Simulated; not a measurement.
# NbO3Ca, r2SCAN +U: a self-consistent calculation at fixed positions

Program: an electronic-structure code (development build), plane waves with its own PAW datasets. The cell is a known structure type with other elements put in, at an estimated volume. It was generated, and needn't be a real material.

## Input

Lengths are in Å, energies in eV and positions fractional. Keys for the starting density, mixing and convergence are left out.

```yaml
crystal:
  lattice:
    - [4.03426653, 0.0, 0.0]
    - [0.0, 4.03426653, 0.0]
    - [0.0, 0.0, 4.03426653]
  atoms:
    - { symbol: Nb, position: [0.0, 0.0, 0.0], spin: 1.0 }
    - { symbol: O, position: [0.5, 0.0, 0.0] }
    - { symbol: O, position: [0.0, 0.5, 0.0] }
    - { symbol: O, position: [0.0, 0.0, 0.5] }
    - { symbol: Ca, position: [0.5, 0.5, 0.5] }
kpoints:
  mp_grid: { grid: [5, 5, 5], shift: [0.0, 0.0, 0.0] }
magnetization:
  spin_polarized: true
scf:
  occupations: { method: fermi_dirac, width: 0.084 }
hamiltonian:
  pseudopotentials: { kind: paw }
  xc: r2scan
  hubbard:
    projectors: all-electron-ortho-atomic
    sites: [{ species: Nb, l: d, u_eff: 1.52 }]
basis:
  ecutwfc: 500
```

## Result

- Free energy: -8096.3720 eV per cell, -1619.2744 eV per atom (its zero depends on the PAW datasets)
- Energy extrapolated to zero smearing: -8096.3587 eV per cell
- Valence electrons: 41
- k-points at the start of the run: 10
- Spin: collinear
- Total spin moment of the cell: about 0.8 μB

Electrons near each atom are the smooth valence density's integral over a sphere (radii in Å: Nb 1.40, O 0.95, Ca 1.40). The spheres may overlap, only waves up to 11 Å⁻¹ are summed, and the values aren't ionic charges. The spin moments are the program's own, from other spheres that don't overlap.

| Atom | Electrons | Spin moment, μB |
|---|---|---|
| Nb 1 | 11.97 | 0.41 |
| O 2 | 5.78 | -0.01 |
| O 3 | 5.78 | -0.01 |
| O 4 | 5.78 | -0.01 |
| Ca 5 | 8.26 | 0.02 |

Eigenvalues of the Hubbard occupation matrices (spin up; spin down):

- Nb 1 4d: 0.32 0.32 0.50 0.50 0.50; 0.23 0.23 0.23 0.31 0.31

Long-wave Fourier components of the smooth valence density, as the integral over the cell of the density times exp(-iG·r), in electrons:

| h k l | d, Å | Re | Im |
|---|---|---|---|
| 0 0 1 | 4.034 | 7.06 | 0.00 |
| 0 1 0 | 4.034 | 7.06 | 0.00 |
| 1 0 0 | 4.034 | 7.06 | 0.00 |
| 0 1 1 | 2.853 | 7.24 | 0.00 |
| 0 1 -1 | 2.853 | 7.24 | 0.00 |
| 1 0 1 | 2.853 | 7.24 | 0.00 |
| 1 0 -1 | 2.853 | 7.24 | 0.00 |
| 1 1 0 | 2.853 | 7.24 | 0.00 |
| 1 -1 0 | 2.853 | 7.24 | 0.00 |
| 1 1 1 | 2.329 | -10.6 | 0.00 |
| 1 1 -1 | 2.329 | -10.6 | 0.00 |
| 1 -1 1 | 2.329 | -10.6 | 0.00 |
| 1 -1 -1 | 2.329 | -10.6 | 0.00 |
| 0 0 2 | 2.017 | 16.7 | 0.00 |

This state isn't known to be the ground state.
